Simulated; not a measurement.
# CGeAs3, PBE: a self-consistent calculation at fixed positions

Program: an electronic-structure code (development build), plane waves with its own PAW datasets. The cell is a known structure type with other elements put in, at an estimated volume. It was generated, and needn't be a real material.

## Input

Lengths are in Å, energies in eV and positions fractional. Keys for the starting density, mixing and convergence are left out.

```yaml
crystal:
  lattice:
    - [4.224808, 0.0, 0.0]
    - [0.0, 4.224808, 0.0]
    - [0.0, 0.0, 4.224808]
  atoms:
    - { symbol: C, position: [0.0, 0.0, 0.0] }
    - { symbol: Ge, position: [0.5, 0.5, 0.5] }
    - { symbol: As, position: [0.0, 0.5, 0.5] }
    - { symbol: As, position: [0.5, 0.0, 0.5] }
    - { symbol: As, position: [0.5, 0.5, 0.0] }
kpoints:
  mp_grid: { grid: [4, 4, 4], shift: [0.0, 0.0, 0.0] }
magnetization:
  spin_polarized: false
scf:
  occupations: { method: fermi_dirac }
  lower_state_search: "off"
hamiltonian:
  pseudopotentials: { kind: paw }
  xc: pbe
basis:
  ecutwfc: 420
```

## Result

- Free energy: -19099.3876 eV per cell, -3819.8775 eV per atom (its zero depends on the PAW datasets)
- Energy extrapolated to zero smearing: -19099.3502 eV per cell
- Valence electrons: 63
- k-points at the start of the run: 10
- Spin: not polarised

Electrons near each atom are the smooth valence density's integral over a sphere (radii in Å: C 1.06, Ge 1.40, As 1.40). The spheres may overlap, only waves up to 11 Å⁻¹ are summed, and the values aren't ionic charges.

| Atom | Electrons |
|---|---|
| C 1 | 3.02 |
| Ge 2 | 15.21 |
| As 3 | 14.51 |
| As 4 | 14.51 |
| As 5 | 14.51 |

Long-wave Fourier components of the smooth valence density, as its integral over the cell times exp(-iG·r), in electrons:

| h k l | d, Å | Re | Im |
|---|---|---|---|
| 0 0 1 | 4.225 | -20.3 | 0.00 |
| 0 1 0 | 4.225 | -20.3 | 0.00 |
| 1 0 0 | 4.225 | -20.3 | 0.00 |
| 0 1 1 | 2.987 | 1.87 | 0.00 |
| 0 1 -1 | 2.987 | 1.87 | 0.00 |
| 1 0 1 | 2.987 | 1.87 | 0.00 |
| 1 0 -1 | 2.987 | 1.87 | 0.00 |
| 1 1 0 | 2.987 | 1.87 | 0.00 |
| 1 -1 0 | 2.987 | 1.87 | 0.00 |
| 1 1 1 | 2.439 | 18.8 | 0.00 |
| 1 1 -1 | 2.439 | 18.8 | 0.00 |
| 1 -1 1 | 2.439 | 18.8 | 0.00 |
| 1 -1 -1 | 2.439 | 18.8 | 0.00 |
| 0 0 2 | 2.112 | 31.5 | 0.00 |

This state isn't known to be the ground state.
